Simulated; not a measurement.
# ErGe, r2SCAN: a self-consistent calculation at fixed positions

Program: an electronic-structure code (development build), plane waves with its own PAW datasets. The cell is a known structure type with other elements put in, at an estimated volume. It was generated, and needn't be a real material.

## Input

Lengths are in Å, energies in eV and positions fractional. Keys for the starting density, mixing and convergence are left out.

```yaml
crystal:
  lattice:
    - [0.0, 2.832106, 2.832106]
    - [2.832106, 0.0, 2.832106]
    - [2.832106, 2.832106, 0.0]
  atoms:
    - { symbol: Er, position: [0.0, 0.0, 0.0] }
    - { symbol: Ge, position: [0.5, 0.5, 0.5] }
kpoints:
  mp_grid: { grid: [6, 6, 6], shift: [0.0, 0.0, 0.0] }
magnetization:
  spin_polarized: false
scf:
  occupations: { method: fermi_dirac }
  lower_state_search: standard
hamiltonian:
  pseudopotentials: { kind: paw }
  xc: r2scan
basis:
  ecutwfc: 500
```

## Result

- Free energy: -16400.5277 eV per cell, -8200.2638 eV per atom (its zero depends on the PAW datasets)
- Energy extrapolated to zero smearing: -16400.3421 eV per cell
- Valence electrons: 36
- k-points at the start of the run: 112 (the crystal's symmetry wasn't imposed)
- Spin: not polarised

Electrons near each atom are the smooth valence density's integral over a sphere (radii in Å: Er 1.40, Ge 1.40). The spheres may overlap, only waves up to 11 Å⁻¹ are summed, and the values aren't ionic charges.

| Atom | Electrons |
|---|---|
| Er 1 | 20.03 |
| Ge 2 | 13.01 |

Long-wave Fourier components of the smooth valence density, as the integral over the cell of the density times exp(-iG·r), in electrons:

| h k l | d, Å | Re | Im |
|---|---|---|---|
| 0 1 0 | 3.270 | 5.08 | 0.00 |
| 1 0 0 | 3.270 | 5.08 | 0.00 |
| 1 1 1 | 3.270 | 5.08 | 0.00 |
| 0 0 1 | 3.270 | 5.08 | 0.00 |
| 0 1 1 | 2.832 | 23.3 | 0.00 |
| 1 0 1 | 2.832 | 23.3 | 0.00 |
| 1 1 0 | 2.832 | 23.3 | 0.00 |
| 1 -1 0 | 2.003 | 17.5 | 0.00 |
| 0 1 -1 | 2.003 | 17.5 | 0.00 |
| 1 0 -1 | 2.003 | 17.5 | 0.00 |
| 1 2 1 | 2.003 | 17.5 | 0.00 |
| 2 1 1 | 2.003 | 17.5 | 0.00 |
| 1 1 2 | 2.003 | 17.5 | 0.00 |
| 0 2 1 | 1.708 | 2.00 | 0.00 |

This state isn't known to be the ground state. Spin polarisation was switched off, and a magnetic state may lie much lower.
